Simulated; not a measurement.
# Ge2Ag2La2, PBEsol: a self-consistent calculation at fixed positions

Program: an electronic-structure code (development build), plane waves with its own PAW datasets. The cell is disordered. It was generated, and needn't be a real material.

## Input

Lengths are in Å, energies in eV and positions fractional. Keys for the starting density, mixing and convergence are left out.

```yaml
crystal:
  lattice:
    - [6.025219, 1.053273, -0.282904]
    - [-0.470285, 5.52999, -0.989093]
    - [0.33729, -0.083462, 4.479762]
  atoms:
    - { symbol: Ge, position: [0.423043, 0.897829, 0.652377] }
    - { symbol: Ge, position: [0.329466, 0.604462, 0.133649] }
    - { symbol: Ag, position: [0.74242, 0.429624, 0.069254] }
    - { symbol: Ag, position: [0.491628, 0.427438, 0.583058] }
    - { symbol: La, position: [0.941646, 0.72977, 0.633094] }
    - { symbol: La, position: [0.156937, 0.125444, 0.219431] }
kpoints:
  mp_grid: { grid: [3, 4, 4], shift: [0.5, 0.0, 0.0] }
magnetization:
  spin_polarized: false
scf:
  occupations: { method: fermi_dirac }
  lower_state_search: "off"
hamiltonian:
  pseudopotentials: { kind: paw }
  xc: pbesol
basis:
  ecutwfc: 420
```

## Result

- Free energy: -35874.5810 eV per cell, -5979.0968 eV per atom (its zero depends on the PAW datasets)
- Energy extrapolated to zero smearing: -35874.5181 eV per cell
- Valence electrons: 88
- k-points at the start of the run: 26
- Spin: not polarised

Electrons near each atom are the smooth valence density's integral over a sphere (radii in Å: Ge 1.40, Ag 1.40, La 1.40). The spheres may overlap, only waves up to 11 Å⁻¹ are summed, and the values aren't ionic charges.

| Atom | Electrons |
|---|---|
| Ge 1 | 12.94 |
| Ge 2 | 13.06 |
| Ag 3 | 18.15 |
| Ag 4 | 18.26 |
| La 5 | 8.25 |
| La 6 | 8.31 |

Long-wave Fourier components of the smooth valence density, as the integral over the cell of the density times exp(-iG·r), in electrons:

| h k l | d, Å | Re | Im |
|---|---|---|---|
| 1 0 0 | 6.090 | -22.7 | -4.75 |
| 0 1 0 | 5.495 | -25.4 | 2.62 |
| 0 0 1 | 4.399 | -1.40 | 0.45 |
| 1 1 0 | 4.303 | 21.8 | -12.6 |
| 1 -1 0 | 3.888 | 2.07 | -13.6 |
| 0 1 -1 | 3.834 | -2.35 | -12.2 |
| 1 0 1 | 3.644 | 8.73 | -1.91 |
| 1 0 -1 | 3.493 | 13.0 | 17.6 |
| 1 1 -1 | 3.293 | 10.6 | -3.99 |
| 1 -1 1 | 3.199 | -4.51 | -0.24 |
| 0 1 1 | 3.138 | -15.4 | 5.34 |
| 2 0 0 | 3.045 | 1.44 | 15.1 |
| 1 1 1 | 2.897 | 1.41 | -17.8 |
| 2 1 0 | 2.786 | -6.74 | 0.52 |

This state isn't known to be the ground state.
